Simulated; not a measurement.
# Si2Au2Mn2, r2SCAN with spin-orbit coupling: a self-consistent calculation at fixed positions

Program: an electronic-structure code (development build), plane waves with its own PAW datasets. The cell is a known structure type with other elements put in, then strained and with its atoms displaced. It was generated, and needn't be a real material.

## Input

Lengths are in Å, energies in eV and positions fractional. Keys for the starting density, mixing and convergence are left out.

```yaml
crystal:
  lattice:
    - [4.348527, -0.003155, -0.002402]
    - [-2.176996, 3.75804, -0.001049]
    - [-0.003095, -0.003347, 5.600977]
  atoms:
    - { symbol: Si, position: [0.328076, 0.651052, 0.763889] }
    - { symbol: Si, position: [0.656264, 0.309161, 0.251583] }
    - { symbol: Au, position: [0.346045, 0.672966, 0.250406] }
    - { symbol: Au, position: [0.651863, 0.316049, 0.752772] }
    - { symbol: Mn, position: [0.954108, 0.991683, 0.987248] }
    - { symbol: Mn, position: [0.016944, 0.975589, 0.496841] }
kpoints:
  mp_grid: { grid: [5, 5, 3], shift: [0.5, 0.5, 0.5] }
magnetization:
  noncollinear: true
  spin_orbit: true
scf:
  occupations: { method: fermi_dirac }
hamiltonian:
  pseudopotentials: { kind: paw_fr }
  xc: r2scan
basis:
  ecutwfc: 500
```

## Result

- Free energy: -35357.2106 eV per cell, -5892.8684 eV per atom (its zero depends on the PAW datasets)
- Energy extrapolated to zero smearing: -35357.0922 eV per cell
- Valence electrons: 76
- k-points at the start of the run: 38
- Spin: spinor wavefunctions, with every site's spin moment under 0.01 μB

Electrons near each atom are the smooth valence density's integral over a sphere (radii in Å: Si 1.40, Au 1.40, Mn 1.40). The spheres may overlap, only waves up to 11 Å⁻¹ are summed, and the values aren't ionic charges.

| Atom | Electrons |
|---|---|
| Si 1 | 3.41 |
| Si 2 | 3.41 |
| Au 3 | 18.12 |
| Au 4 | 18.12 |
| Mn 5 | 14.37 |
| Mn 6 | 14.30 |

Long-wave Fourier components of the smooth valence density, as its integral over the cell times exp(-iG·r), in electrons:

| h k l | d, Å | Re | Im |
|---|---|---|---|
| 0 0 1 | 5.601 | 0.42 | 0.80 |
| 1 -1 0 | 3.766 | 7.51 | 0.25 |
| 1 0 0 | 3.761 | 5.34 | 1.91 |
| 0 1 0 | 3.756 | 9.74 | 1.80 |
| 1 -1 -1 | 3.126 | -19.0 | 5.00 |
| 1 0 -1 | 3.125 | 17.6 | 3.72 |
| 1 -1 1 | 3.125 | 18.8 | 5.42 |
| 0 1 -1 | 3.122 | -19.8 | -2.36 |
| 1 0 1 | 3.120 | -18.7 | 4.90 |
| 0 1 1 | 3.118 | 19.7 | -0.07 |
| 0 0 2 | 2.800 | -3.75 | 2.62 |
| 1 0 -2 | 2.248 | 26.6 | 0.16 |
| 1 -1 -2 | 2.248 | 24.6 | -1.92 |
| 1 -1 2 | 2.247 | 24.5 | 1.01 |

A later search on this cell and these settings reached a lower state, so the state above isn't the ground state.
